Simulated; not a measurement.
# Ir2O6Cs2, r2SCAN: a self-consistent calculation at fixed positions

Program: an electronic-structure code (development build), plane waves with its own PAW datasets. The cell is a known structure type with other elements put in, at an estimated volume. It was generated, and needn't be a real material.

## Input

Lengths are in Å, energies in eV and positions fractional. Keys for the starting density, mixing and convergence are left out.

```yaml
crystal:
  lattice:
    - [3.90462137, 0.0, 0.0]
    - [0.0, 3.90462137, 0.0]
    - [0.0, 0.0, 7.80924274]
  atoms:
    - { symbol: Ir, position: [0.0, 0.0, 0.0], spin: 4.0 }
    - { symbol: Ir, position: [0.0, 0.0, 0.5], spin: -4.0 }
    - { symbol: O, position: [0.5, 0.0, 0.0] }
    - { symbol: O, position: [0.5, 0.0, 0.5] }
    - { symbol: O, position: [0.0, 0.5, 0.0] }
    - { symbol: O, position: [0.0, 0.5, 0.5] }
    - { symbol: O, position: [0.0, 0.0, 0.25] }
    - { symbol: O, position: [0.0, 0.0, 0.75] }
    - { symbol: Cs, position: [0.5, 0.5, 0.25] }
    - { symbol: Cs, position: [0.5, 0.5, 0.75] }
kpoints:
  mp_grid: { grid: [5, 5, 3], shift: [0.0, 0.0, 0.5] }
magnetization:
  spin_polarized: true
scf:
  occupations: { method: fermi_dirac, width: 0.077 }
hamiltonian:
  pseudopotentials: { kind: paw }
  xc: r2scan
basis:
  ecutwfc: 500
```

## Result

- Free energy: -38672.1279 eV per cell, -3867.2128 eV per atom (its zero depends on the PAW datasets)
- Energy extrapolated to zero smearing: -38672.0684 eV per cell
- Valence electrons: 88
- k-points at the start of the run: 12
- Spin: collinear
- Total spin moment of the cell: about 0.0 μB

Electrons near each atom are the smooth valence density's integral over a sphere (radii in Å: Ir 1.40, O 0.95, Cs 1.40). The spheres may overlap, only waves up to 11 Å⁻¹ are summed, and the values aren't ionic charges. The spin moments are the program's own, from other spheres that don't overlap.

| Atom | Electrons | Spin moment, μB |
|---|---|---|
| Ir 1 | 16.66 | 0.28 |
| Ir 2 | 16.66 | -0.28 |
| O 3 | 5.79 | 0.14 |
| O 4 | 5.79 | -0.14 |
| O 5 | 5.79 | 0.14 |
| O 6 | 5.79 | -0.14 |
| O 7 | 5.79 | 0.00 |
| O 8 | 5.79 | 0.00 |
| Cs 9 | 6.91 | 0.00 |
| Cs 10 | 6.91 | 0.00 |

Long-wave Fourier components of the smooth valence density, as its integral over the cell times exp(-iG·r), in electrons:

| h k l | d, Å | Re | Im |
|---|---|---|---|
| 0 0 2 | 3.905 | 24.6 | 0.00 |
| 0 1 0 | 3.905 | 24.6 | 0.00 |
| 1 0 0 | 3.905 | 24.6 | 0.00 |
| 0 1 2 | 2.761 | 14.3 | 0.00 |
| 0 1 -2 | 2.761 | 14.3 | 0.00 |
| 1 0 2 | 2.761 | 14.3 | 0.00 |
| 1 0 -2 | 2.761 | 14.3 | 0.00 |
| 1 1 0 | 2.761 | 14.3 | 0.00 |
| 1 -1 0 | 2.761 | 14.3 | 0.00 |
| 1 1 2 | 2.254 | -9.63 | 0.00 |
| 1 1 -2 | 2.254 | -9.63 | 0.00 |
| 1 -1 2 | 2.254 | -9.63 | 0.00 |
| 1 -1 -2 | 2.254 | -9.63 | 0.00 |
| 0 0 4 | 1.952 | 29.3 | 0.00 |

This state isn't known to be the ground state.
